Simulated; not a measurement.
# Ba2O2Co2Sb2, PBE +U: a self-consistent calculation at fixed positions

Program: an electronic-structure code (development build), plane waves with its own PAW datasets. The cell is a known structure type with other elements put in, at an estimated volume. It was generated, and needn't be a real material.

## Input

Lengths are in Å, energies in eV and positions fractional. Keys for the starting density, mixing and convergence are left out.

```yaml
crystal:
  lattice:
    - [4.290146, 0.0, 0.0]
    - [0.0, 4.290146, 0.0]
    - [0.0, 0.0, 9.452376]
  atoms:
    - { symbol: Ba, position: [0.75, 0.75, 0.35079] }
    - { symbol: Ba, position: [0.25, 0.25, 0.64921] }
    - { symbol: O, position: [0.25, 0.75, 0.5] }
    - { symbol: O, position: [0.75, 0.25, 0.5] }
    - { symbol: Co, position: [0.25, 0.75, 0.0], spin: 3.0 }
    - { symbol: Co, position: [0.75, 0.25, 0.0], spin: -3.0 }
    - { symbol: Sb, position: [0.25, 0.25, 0.16604] }
    - { symbol: Sb, position: [0.75, 0.75, 0.83396] }
kpoints:
  mp_grid: { grid: [4, 4, 2], shift: [0.5, 0.5, 0.0] }
magnetization:
  spin_polarized: true
scf:
  occupations: { method: fermi_dirac }
hamiltonian:
  pseudopotentials: { kind: paw }
  xc: pbe
  hubbard:
    projectors: all-electron-ortho-atomic
    sites:
      - { species: Co, l: d, u_eff: 6.73 }
      - { species: O, l: p, u_eff: 0.0 }
    v: [{ species: [Co, O], l: [d, p], v: 1.2, r_cut: 5.671 }]
basis:
  ecutwfc: 420
```

## Result

- Free energy: -36252.5206 eV per cell, -4531.5651 eV per atom (its zero depends on the PAW datasets)
- Energy extrapolated to zero smearing: -36252.4226 eV per cell
- Valence electrons: 96
- k-points at the start of the run: 6
- Spin: collinear
- Total spin moment of the cell: about -0.5 μB

Electrons near each atom are the smooth valence density's integral over a sphere (radii in Å: Ba 1.40, O 0.95, Co 1.39, Sb 1.40). The spheres may overlap, only waves up to 11 Å⁻¹ are summed, and the values aren't ionic charges. The spin moments are the program's own, from other spheres that don't overlap.

| Atom | Electrons | Spin moment, μB |
|---|---|---|
| Ba 1 | 7.46 | -0.01 |
| Ba 2 | 7.46 | -0.01 |
| O 3 | 5.52 | -0.23 |
| O 4 | 5.52 | -0.26 |
| Co 5 | 16.37 | 1.97 |
| Co 6 | 16.37 | -1.97 |
| Sb 7 | 13.20 | 0.00 |
| Sb 8 | 13.20 | 0.00 |

Long-wave Fourier components of the smooth valence density, as its integral over the cell times exp(-iG·r), in electrons:

| h k l | d, Å | Re | Im |
|---|---|---|---|
| 0 0 1 | 9.452 | 24.6 | 0.00 |
| 0 0 2 | 4.726 | 25.4 | 0.00 |
| 0 1 1 | 3.907 | -10.1 | 0.00 |
| 0 1 -1 | 3.907 | 10.1 | 0.00 |
| 1 0 1 | 3.907 | -10.1 | 0.00 |
| 1 0 -1 | 3.907 | 10.1 | 0.00 |
| 0 1 2 | 3.177 | -23.4 | 0.00 |
| 0 1 -2 | 3.177 | 23.4 | 0.00 |
| 1 0 2 | 3.177 | -23.4 | 0.00 |
| 1 0 -2 | 3.177 | 23.4 | 0.00 |
| 0 0 3 | 3.151 | 5.07 | 0.00 |
| 1 1 0 | 3.034 | 9.45 | 0.00 |
| 1 -1 0 | 3.034 | -9.45 | 0.00 |
| 1 1 1 | 2.889 | 10.9 | 0.00 |

This state isn't known to be the ground state.
